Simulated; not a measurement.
# Rh3Lu2BCoGa5, PBE: a self-consistent calculation at fixed positions

Program: an electronic-structure code (development build), plane waves with its own PAW datasets. The cell is a stack of two films. It was generated, and needn't be a real material.

## Input

Lengths are in Å, energies in eV and positions fractional. Keys for the starting density, mixing and convergence are left out.

```yaml
crystal:
  lattice:
    - [4.158852, -0.014491, 0.010787]
    - [0.021892, -6.349954, -0.019973]
    - [0.020642, 0.0253, 7.793219]
  atoms:
    - { symbol: Rh, position: [0.972609, 0.854473, 0.09643] }
    - { symbol: Rh, position: [0.472662, 0.104338, 0.258152] }
    - { symbol: Rh, position: [0.453755, 0.619347, 0.244548] }
    - { symbol: Lu, position: [0.961704, 0.360362, 0.092416] }
    - { symbol: B, position: [0.476822, 0.86273, 0.085285] }
    - { symbol: Lu, position: [0.552992, 0.214476, 0.785761] }
    - { symbol: Co, position: [0.542497, 0.722836, 0.790737] }
    - { symbol: Ga, position: [0.061943, 0.239039, 0.504477] }
    - { symbol: Ga, position: [0.059649, 0.512692, 0.786551] }
    - { symbol: Ga, position: [0.529961, 0.541937, 0.502034] }
    - { symbol: Ga, position: [0.027149, 0.912868, 0.789219] }
    - { symbol: Ga, position: [0.562719, 0.909843, 0.496679] }
kpoints:
  mp_grid: { grid: [4, 3, 3], shift: [0.5, 0.0, 0.5] }
magnetization:
  spin_polarized: false
scf:
  occupations: { method: fermi_dirac }
  lower_state_search: "off"
hamiltonian:
  pseudopotentials: { kind: paw }
  xc: pbe
basis:
  ecutwfc: 420
```

## Result

- Free energy: -72872.0099 eV per cell, -6072.6675 eV per atom (its zero depends on the PAW datasets)
- Energy extrapolated to zero smearing: -72871.9061 eV per cell
- Valence electrons: 186
- k-points at the start of the run: 18
- Spin: not polarised

Electrons near each atom are the smooth valence density's integral over a sphere (radii in Å: Rh 1.40, Lu 1.40, B 1.15, Co 1.39, Ga 1.40). The spheres may overlap, only waves up to 11 Å⁻¹ are summed, and the values aren't ionic charges.

| Atom | Electrons |
|---|---|
| Rh 1 | 16.44 |
| Rh 2 | 16.42 |
| Rh 3 | 16.63 |
| Lu 4 | 22.94 |
| B 5 | 3.18 |
| Lu 6 | 23.00 |
| Co 7 | 16.83 |
| Ga 8 | 11.96 |
| Ga 9 | 12.38 |
| Ga 10 | 12.60 |
| Ga 11 | 12.37 |
| Ga 12 | 12.29 |

Long-wave Fourier components of the smooth valence density, as its integral over the cell times exp(-iG·r), in electrons:

| h k l | d, Å | Re | Im |
|---|---|---|---|
| 0 0 1 | 7.793 | 13.1 | 7.58 |
| 0 1 0 | 6.350 | -2.59 | -3.98 |
| 0 1 -1 | 4.938 | -2.24 | -0.29 |
| 0 1 1 | 4.907 | -4.04 | 1.92 |
| 1 0 0 | 4.159 | -18.1 | 7.44 |
| 0 0 2 | 3.897 | -30.0 | -6.61 |
| 1 0 1 | 3.677 | 25.0 | 0.87 |
| 1 0 -1 | 3.661 | 37.5 | 8.04 |
| 1 1 0 | 3.490 | -6.17 | -9.66 |
| 1 -1 0 | 3.468 | -6.93 | 16.0 |
| 0 1 -2 | 3.331 | 0.87 | -10.4 |
| 0 1 2 | 3.312 | -7.18 | 0.35 |
| 1 1 1 | 3.186 | -13.1 | 13.0 |
| 1 1 -1 | 3.184 | 17.3 | 7.68 |

This state isn't known to be the ground state.
